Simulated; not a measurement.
# SnS2, r2SCAN with spin-orbit coupling: a self-consistent calculation at fixed positions

Program: an electronic-structure code (development build), plane waves with its own PAW datasets. The cell is a known structure type with other elements put in, then strained and with its atoms displaced. It was generated, and needn't be a real material.

## Input

Lengths are in Å, energies in eV and positions fractional. Keys for the starting density, mixing and convergence are left out.

```yaml
crystal:
  lattice:
    - [1.807551, 3.12151, -0.02501]
    - [-1.750153, 3.08837, -0.001279]
    - [-0.038209, -0.024438, 5.885931]
  atoms:
    - { symbol: Sn, position: [0.008635, 0.9888, 0.006472] }
    - { symbol: S, position: [0.33779, 0.33382, 0.246555] }
    - { symbol: S, position: [0.685362, 0.665229, 0.752856] }
kpoints:
  mp_grid: { grid: [6, 6, 3], shift: [0.0, 0.0, 0.0] }
magnetization:
  noncollinear: true
  spin_orbit: true
scf:
  occupations: { method: gaussian, width: 0.1516 }
hamiltonian:
  pseudopotentials: { kind: paw_fr }
  xc: r2scan
basis:
  ecutwfc: 500
```

## Result

- Free energy: -7840.7743 eV per cell, -2613.5914 eV per atom (its zero depends on the PAW datasets)
- Energy extrapolated to zero smearing: -7840.7743 eV per cell
- Valence electrons: 26
- k-points at the start of the run: 56
- Spin: spinor wavefunctions, with every site's spin moment under 0.01 μB

Electrons near each atom are the smooth valence density's integral over a sphere (radii in Å: Sn 1.40, S 1.32). The spheres may overlap, only waves up to 11 Å⁻¹ are summed, and the values aren't ionic charges.

| Atom | Electrons |
|---|---|
| Sn 1 | 12.35 |
| S 2 | 5.43 |
| S 3 | 5.38 |

Long-wave Fourier components of the smooth valence density, as the integral over the cell of the density times exp(-iG·r), in electrons:

| h k l | d, Å | Re | Im |
|---|---|---|---|
| 0 0 1 | 5.885 | 11.9 | -0.45 |
| 1 0 0 | 3.111 | 5.75 | -0.27 |
| 1 1 0 | 3.104 | 5.32 | 0.35 |
| 0 1 0 | 3.062 | 5.42 | 0.56 |
| 0 0 2 | 2.943 | 2.94 | -0.66 |
| 1 0 -1 | 2.768 | 11.5 | -0.40 |
| 1 1 -1 | 2.755 | 3.57 | 0.71 |
| 1 1 1 | 2.737 | 11.2 | -0.44 |
| 1 0 1 | 2.733 | 3.40 | -0.41 |
| 0 1 1 | 2.724 | 3.53 | 0.21 |
| 0 1 -1 | 2.708 | 11.0 | 0.82 |
| 1 0 -2 | 2.155 | 7.02 | 0.08 |
| 1 1 -2 | 2.144 | 6.66 | 0.49 |
| 0 1 2 | 2.129 | 6.55 | -0.05 |

This state isn't known to be the ground state.
